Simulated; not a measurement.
# Cu, PBE: a self-consistent calculation at fixed positions

Program: an electronic-structure code (development build), plane waves with its own PAW datasets. The system is an isolated atom, molecule or cluster in a periodic box.

## Input

Lengths are in Å, energies in eV and positions fractional. Keys for the starting density, mixing and convergence are left out.

```yaml
crystal:
  lattice:
    - [5.312776, 0.0, 0.0]
    - [0.0, 8.475892, 0.0]
    - [0.0, 0.0, 8.241462]
  atoms:
    - { symbol: Cu, position: [0.435442, 0.065276, 0.259802] }
kpoints:
  mp_grid: { grid: [1, 1, 1], shift: [0.0, 0.0, 0.0] }
magnetization:
  spin_polarized: false
scf:
  occupations: { method: fermi_dirac }
  lower_state_search: "off"
hamiltonian:
  pseudopotentials: { kind: paw }
  xc: pbe
basis:
  ecutwfc: 420
```

## Result

- Free energy: -6621.7681 eV per cell, -6621.7681 eV per atom (its zero depends on the PAW datasets)
- Energy extrapolated to zero smearing: -6621.6803 eV per cell
- Valence electrons: 19
- k-points at the start of the run: 1
- Spin: not polarised

Electrons near each atom are the smooth valence density's integral over a sphere (radii in Å: Cu 1.40). The spheres may overlap, only waves up to 11 Å⁻¹ are summed, and the values aren't ionic charges.

| Atom | Electrons |
|---|---|
| Cu 1 | 17.88 |

Long-wave Fourier components of the smooth valence density, as its integral over the cell times exp(-iG·r), in electrons:

| h k l | d, Å | Re | Im |
|---|---|---|---|
| 0 1 0 | 8.476 | 16.7 | -7.27 |
| 0 0 1 | 8.242 | -1.12 | -18.1 |
| 0 1 1 | 5.909 | -7.96 | -15.6 |
| 0 1 -1 | 5.909 | 5.98 | 16.5 |
| 1 0 0 | 5.313 | -15.8 | -6.77 |
| 1 1 0 | 4.502 | -16.6 | 0.07 |
| 1 -1 0 | 4.502 | -11.4 | -12.1 |
| 1 0 1 | 4.465 | -5.59 | 15.6 |
| 1 0 -1 | 4.465 | 7.46 | -14.8 |
| 0 2 0 | 4.238 | 11.2 | -12.0 |
| 0 0 2 | 4.121 | -16.2 | 2.00 |
| 1 1 1 | 3.951 | 1.06 | 16.0 |
| 1 1 -1 | 3.951 | 0.92 | -16.0 |
| 1 -1 1 | 3.951 | -11.0 | 11.7 |

This state isn't known to be the ground state.
